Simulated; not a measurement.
# O, PBE: a self-consistent calculation at fixed positions

Program: an electronic-structure code (development build), plane waves with its own PAW datasets. The system is an isolated atom, molecule or cluster in a periodic box.

## Input

Lengths are in Å, energies in eV and positions fractional. Keys for the starting density, mixing and convergence are left out.

```yaml
crystal:
  lattice:
    - [5.704334, 0.0, 0.0]
    - [0.0, 7.900879, 0.0]
    - [0.0, 0.0, 8.952678]
  atoms:
    - { symbol: O, position: [0.323889, 0.91638, 0.428374] }
kpoints:
  mp_grid: { grid: [1, 1, 1], shift: [0.0, 0.0, 0.0] }
magnetization:
  spin_polarized: false
scf:
  occupations: { method: fermi_dirac }
  lower_state_search: "off"
hamiltonian:
  pseudopotentials: { kind: paw }
  xc: pbe
basis:
  ecutwfc: 420
```

## Result

- Free energy: -560.3323 eV per cell, -560.3323 eV per atom (its zero depends on the PAW datasets)
- Energy extrapolated to zero smearing: -560.1413 eV per cell
- Valence electrons: 6
- k-points at the start of the run: 1
- Spin: not polarised

Electrons near each atom are the smooth valence density's integral over a sphere (radii in Å: O 0.95). The spheres may overlap, only waves up to 11 Å⁻¹ are summed, and the values aren't ionic charges.

| Atom | Electrons |
|---|---|
| O 1 | 5.00 |

Long-wave Fourier components of the smooth valence density, as its integral over the cell times exp(-iG·r), in electrons:

| h k l | d, Å | Re | Im |
|---|---|---|---|
| 0 0 1 | 8.953 | -5.17 | -2.50 |
| 0 1 0 | 7.901 | 4.91 | 2.84 |
| 0 1 1 | 5.924 | -3.05 | -4.50 |
| 0 1 -1 | 5.924 | -5.41 | -0.41 |
| 1 0 0 | 5.704 | -2.41 | -4.82 |
| 1 0 1 | 4.811 | 0.07 | 5.17 |
| 1 0 -1 | 4.811 | 4.09 | 3.16 |
| 1 1 0 | 4.625 | 0.31 | -5.10 |
| 1 -1 0 | 4.625 | -4.27 | -2.81 |
| 0 0 2 | 4.476 | 3.14 | 3.96 |
| 1 1 1 | 4.109 | -2.40 | 4.28 |
| 1 1 -1 | 4.109 | 1.86 | 4.54 |
| 1 -1 1 | 4.109 | 2.52 | 4.21 |
| 1 -1 -1 | 4.109 | 4.86 | 0.64 |

This state isn't known to be the ground state.
